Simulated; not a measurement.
# Sn2O8Ca4, a composed functional: a self-consistent calculation at fixed positions

Program: an electronic-structure code (development build), plane waves with its own PAW datasets. The cell matches entry 1529022 of the Crystallography Open Database, at 1.040 times its volume per atom.

## Input

Lengths are in Å, energies in eV and positions fractional. Keys for the starting density, mixing and convergence are left out.

```yaml
crystal:
  lattice:
    - [5.83053257, 0.0, 0.0]
    - [0.0, 9.83099744, 0.0]
    - [0.0, 0.0, 3.30997654]
  atoms:
    - { symbol: Sn, position: [0.0, 0.0, 0.0] }
    - { symbol: Sn, position: [0.5, 0.5, 0.0] }
    - { symbol: O, position: [0.3631, 0.3097, 0.0] }
    - { symbol: O, position: [0.6369, 0.6903, 0.0] }
    - { symbol: O, position: [0.8631, 0.1903, 0.0] }
    - { symbol: O, position: [0.1369, 0.8097, 0.0] }
    - { symbol: Ca, position: [0.0718, 0.31768, 0.5] }
    - { symbol: Ca, position: [0.9282, 0.68232, 0.5] }
    - { symbol: Ca, position: [0.5718, 0.18232, 0.5] }
    - { symbol: Ca, position: [0.4282, 0.81768, 0.5] }
    - { symbol: O, position: [0.2257, 0.0502, 0.5] }
    - { symbol: O, position: [0.7743, 0.9498, 0.5] }
    - { symbol: O, position: [0.7257, 0.4498, 0.5] }
    - { symbol: O, position: [0.2743, 0.5502, 0.5] }
kpoints:
  mp_grid: { grid: [3, 2, 5], shift: [0.5, 0.0, 0.5] }
magnetization:
  spin_polarized: false
scf:
  occupations: { method: fermi_dirac }
  lower_state_search: "off"
hamiltonian:
  pseudopotentials: { kind: paw }
  xc:
    exchange: { pbe: { weight: 1.0, kappa: 0.924, mu: 0.1514 } }
    correlation: pbesol
basis:
  ecutwfc: 420
```

## Result

- Free energy: -23684.3356 eV per cell, -1691.7383 eV per atom (its zero depends on the PAW datasets)
- Energy extrapolated to zero smearing: -23684.3356 eV per cell
- Valence electrons: 116
- k-points at the start of the run: 12
- Spin: not polarised

Electrons near each atom are the smooth valence density's integral over a sphere (radii in Å: Sn 1.40, O 0.95, Ca 1.40). The spheres may overlap, only waves up to 11 Å⁻¹ are summed, and the values aren't ionic charges.

| Atom | Electrons |
|---|---|
| Sn 1 | 12.58 |
| Sn 2 | 12.58 |
| O 3 | 5.70 |
| O 4 | 5.70 |
| O 5 | 5.70 |
| O 6 | 5.70 |
| Ca 7 | 8.60 |
| Ca 8 | 8.60 |
| Ca 9 | 8.60 |
| Ca 10 | 8.60 |
| O 11 | 5.65 |
| O 12 | 5.65 |
| O 13 | 5.65 |
| O 14 | 5.65 |

Long-wave Fourier components of the smooth valence density, as its integral over the cell times exp(-iG·r), in electrons:

| h k l | d, Å | Re | Im |
|---|---|---|---|
| 1 1 0 | 5.015 | 19.1 | 0.00 |
| 1 -1 0 | 5.015 | 19.1 | 0.00 |
| 0 2 0 | 4.915 | 2.99 | 0.00 |
| 1 2 0 | 3.758 | 7.46 | 0.00 |
| 1 -2 0 | 3.758 | -7.46 | 0.00 |
| 0 0 1 | 3.310 | -7.22 | 0.00 |
| 2 0 0 | 2.915 | 9.59 | 0.00 |
| 1 3 0 | 2.857 | 25.3 | 0.00 |
| 1 -3 0 | 2.857 | 25.3 | 0.00 |
| 2 1 0 | 2.795 | -0.80 | 0.00 |
| 2 -1 0 | 2.795 | 0.80 | 0.00 |
| 1 1 1 | 2.763 | 24.6 | 0.00 |
| 1 1 -1 | 2.763 | 24.6 | 0.00 |
| 1 -1 1 | 2.763 | 24.6 | 0.00 |

This state isn't known to be the ground state.
